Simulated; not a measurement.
# YF5, PBE: a self-consistent calculation at fixed positions

Program: an electronic-structure code (development build), plane waves with its own PAW datasets. The cell is a known structure type with other elements put in, at an estimated volume. It was generated, and needn't be a real material.

## Input

Lengths are in Å, energies in eV and positions fractional. Keys for the starting density, mixing and convergence are left out.

```yaml
crystal:
  lattice:
    - [0.0, 0.0, 4.183533]
    - [3.189573, -3.189573, 2.091767]
    - [3.189573, 3.189573, -2.091767]
  atoms:
    - { symbol: "Y", position: [0.0, 0.0, 0.0] }
    - { symbol: F, position: [0.5, 0.0, 0.0] }
    - { symbol: F, position: [0.095, 0.1909, 0.3809] }
    - { symbol: F, position: [0.2859, 0.6191, 0.1909] }
    - { symbol: F, position: [0.905, 0.8091, 0.6191] }
    - { symbol: F, position: [0.7141, 0.3809, 0.8091] }
kpoints:
  mp_grid: { grid: [5, 4, 4], shift: [0.5, 0.5, 0.5] }
magnetization:
  spin_polarized: false
scf:
  occupations: { method: fermi_dirac, width: 0.0104 }
  lower_state_search: "off"
hamiltonian:
  pseudopotentials: { kind: paw }
  xc: pbe
basis:
  ecutwfc: 420
```

## Result

- Free energy: -7888.1535 eV per cell, -1314.6923 eV per atom (its zero depends on the PAW datasets)
- Energy extrapolated to zero smearing: -7888.1507 eV per cell
- Valence electrons: 46
- k-points at the start of the run: 40
- Spin: not polarised

Electrons near each atom are the smooth valence density's integral over a sphere (radii in Å: Y 1.40, F 0.96). The spheres may overlap, only waves up to 11 Å⁻¹ are summed, and the values aren't ionic charges.

| Atom | Electrons |
|---|---|
| Y 1 | 10.10 |
| F 2 | 6.72 |
| F 3 | 6.60 |
| F 4 | 6.60 |
| F 5 | 6.60 |
| F 6 | 6.60 |

Long-wave Fourier components of the smooth valence density, as its integral over the cell times exp(-iG·r), in electrons:

| h k l | d, Å | Re | Im |
|---|---|---|---|
| 0 0 1 | 4.511 | 9.09 | 0.00 |
| 0 1 0 | 4.511 | 9.09 | 0.00 |
| 1 0 0 | 3.498 | 7.32 | 0.00 |
| 1 0 -1 | 3.498 | 7.32 | 0.00 |
| 1 1 0 | 3.498 | 7.32 | 0.00 |
| 1 1 -1 | 3.498 | 7.32 | 0.00 |
| 0 1 1 | 3.190 | 5.34 | 0.00 |
| 0 1 -1 | 3.190 | 5.34 | 0.00 |
| 1 0 1 | 2.357 | -19.0 | 0.00 |
| 1 0 -2 | 2.357 | 2.11 | 0.00 |
| 1 1 1 | 2.357 | 2.11 | 0.00 |
| 1 1 -2 | 2.357 | -19.0 | 0.00 |
| 1 2 0 | 2.357 | -19.0 | 0.00 |
| 1 2 -1 | 2.357 | 2.10 | 0.00 |

This state isn't known to be the ground state.
